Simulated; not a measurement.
# Mg4Ba4Ge4, PBE: a self-consistent calculation at fixed positions

Program: an electronic-structure code (development build), plane waves with its own PAW datasets. The cell is a slab in vacuum. It was generated, and needn't be a real material.

## Input

Lengths are in Å, energies in eV and positions fractional. Keys for the starting density, mixing and convergence are left out.

```yaml
crystal:
  lattice:
    - [7.947604, 0.0, 0.0]
    - [0.125749, 4.463014, 0.0]
    - [0.0, 0.0, 18.096567]
  atoms:
    - { symbol: Mg, position: [0.014865, 0.997907, 0.177783] }
    - { symbol: Mg, position: [0.987258, 0.008683, 0.44343] }
    - { symbol: Mg, position: [0.008108, 0.509487, 0.061158] }
    - { symbol: Mg, position: [0.996777, 0.509061, 0.314262] }
    - { symbol: Ba, position: [0.69564, 0.498788, 0.188908] }
    - { symbol: Ba, position: [0.660518, 0.467926, 0.433182] }
    - { symbol: Ba, position: [0.342017, 0.956622, 0.06312] }
    - { symbol: Ba, position: [0.356336, 0.991857, 0.307839] }
    - { symbol: Ge, position: [0.205058, 0.50637, 0.184622] }
    - { symbol: Ge, position: [0.221156, 0.452563, 0.429668] }
    - { symbol: Ge, position: [0.789916, 0.979392, 0.057645] }
    - { symbol: Ge, position: [0.785342, 0.001527, 0.308373] }
kpoints:
  mp_grid: { grid: [3, 4, 1], shift: [0.0, 0.0, 0.0] }
magnetization:
  spin_polarized: false
scf:
  occupations: { method: gaussian, width: 0.0108 }
  lower_state_search: "off"
hamiltonian:
  pseudopotentials: { kind: paw }
  xc: pbe
basis:
  ecutwfc: 420
```

## Result

- Free energy: -48675.1497 eV per cell, -4056.2625 eV per atom (its zero depends on the PAW datasets)
- Energy extrapolated to zero smearing: -48675.1488 eV per cell
- Valence electrons: 136
- k-points at the start of the run: 7
- Spin: not polarised

Electrons near each atom are the smooth valence density's integral over a sphere (radii in Å: Mg 1.40, Ba 1.40, Ge 1.40). The spheres may overlap, only waves up to 11 Å⁻¹ are summed, and the values aren't ionic charges.

| Atom | Electrons |
|---|---|
| Mg 1 | 9.07 |
| Mg 2 | 8.86 |
| Mg 3 | 8.96 |
| Mg 4 | 9.00 |
| Ba 5 | 7.45 |
| Ba 6 | 7.39 |
| Ba 7 | 7.38 |
| Ba 8 | 7.40 |
| Ge 9 | 12.99 |
| Ge 10 | 12.77 |
| Ge 11 | 12.76 |
| Ge 12 | 12.97 |

Long-wave Fourier components of the smooth valence density, as the integral over the cell of the density times exp(-iG·r), in electrons:

| h k l | d, Å | Re | Im |
|---|---|---|---|
| 0 0 1 | 18.097 | 1.60 | -87.2 |
| 0 0 2 | 9.048 | 0.09 | -0.37 |
| 1 0 0 | 7.944 | 32.9 | 1.03 |
| 1 0 1 | 7.274 | 2.48 | -15.6 |
| 1 0 -1 | 7.274 | 2.14 | 26.3 |
| 0 0 3 | 6.032 | 1.35 | -32.0 |
| 1 0 2 | 5.970 | -0.81 | -3.17 |
| 1 0 -2 | 5.970 | 2.25 | 3.51 |
| 1 0 3 | 4.804 | -5.01 | 7.93 |
| 1 0 -3 | 4.804 | -0.34 | 26.0 |
| 0 0 4 | 4.524 | -1.52 | -0.42 |
| 0 1 0 | 4.463 | 0.37 | -0.31 |
| 0 1 1 | 4.333 | 9.78 | 8.69 |
| 0 1 -1 | 4.333 | 9.19 | 6.79 |

This state isn't known to be the ground state.
